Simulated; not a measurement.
# Bi2YIO4, PBE: a self-consistent calculation at fixed positions

Program: an electronic-structure code (development build), plane waves with its own PAW datasets. The cell matches entry 1526549 of the Crystallography Open Database, at 0.980 times its volume per atom.

## Input

Lengths are in Å, energies in eV and positions fractional. Keys for the starting density, mixing and convergence are left out.

```yaml
crystal:
  lattice:
    - [3.870823, 0.0, 0.0]
    - [0.0, 3.870823, 0.0]
    - [0.0, 0.0, 9.486133]
  atoms:
    - { symbol: Bi, position: [0.5, 0.5, 0.7414] }
    - { symbol: Bi, position: [0.5, 0.5, 0.2586] }
    - { symbol: "Y", position: [0.0, 0.0, 0.0] }
    - { symbol: I, position: [0.0, 0.0, 0.5] }
    - { symbol: O, position: [0.5, 0.0, 0.858] }
    - { symbol: O, position: [0.0, 0.5, 0.858] }
    - { symbol: O, position: [0.5, 0.0, 0.142] }
    - { symbol: O, position: [0.0, 0.5, 0.142] }
kpoints:
  mp_grid: { grid: [5, 5, 2], shift: [0.5, 0.5, 0.0] }
magnetization:
  spin_polarized: false
scf:
  occupations: { method: fermi_dirac, width: 0.0797 }
  lower_state_search: "off"
hamiltonian:
  pseudopotentials: { kind: paw }
  xc: pbe
basis:
  ecutwfc: 420
```

## Result

- Free energy: -38429.6814 eV per cell, -4803.7102 eV per atom (its zero depends on the PAW datasets)
- Energy extrapolated to zero smearing: -38429.6814 eV per cell
- Valence electrons: 82
- k-points at the start of the run: 12
- Spin: not polarised

Electrons near each atom are the smooth valence density's integral over a sphere (radii in Å: Bi 1.40, Y 1.40, I 1.40, O 0.95). The spheres may overlap, only waves up to 11 Å⁻¹ are summed, and the values aren't ionic charges.

| Atom | Electrons |
|---|---|
| Bi 1 | 12.76 |
| Bi 2 | 12.76 |
| Y 3 | 8.97 |
| I 4 | 15.13 |
| O 5 | 5.71 |
| O 6 | 5.71 |
| O 7 | 5.71 |
| O 8 | 5.71 |

Long-wave Fourier components of the smooth valence density, as the integral over the cell of the density times exp(-iG·r), in electrons:

| h k l | d, Å | Re | Im |
|---|---|---|---|
| 0 0 1 | 9.486 | 7.20 | 0.00 |
| 0 0 2 | 4.743 | -5.34 | 0.00 |
| 0 1 0 | 3.871 | -0.52 | 0.00 |
| 1 0 0 | 3.871 | -0.52 | 0.00 |
| 0 1 1 | 3.584 | -4.17 | 0.00 |
| 0 1 -1 | 3.584 | -4.17 | 0.00 |
| 1 0 1 | 3.584 | -4.17 | 0.00 |
| 1 0 -1 | 3.584 | -4.17 | 0.00 |
| 0 0 3 | 3.162 | -19.0 | 0.00 |
| 0 1 2 | 2.999 | 31.0 | 0.00 |
| 0 1 -2 | 2.999 | 31.0 | 0.00 |
| 1 0 2 | 2.999 | 31.0 | 0.00 |
| 1 0 -2 | 2.999 | 31.0 | 0.00 |
| 1 1 0 | 2.737 | 11.1 | 0.00 |

This state isn't known to be the ground state.
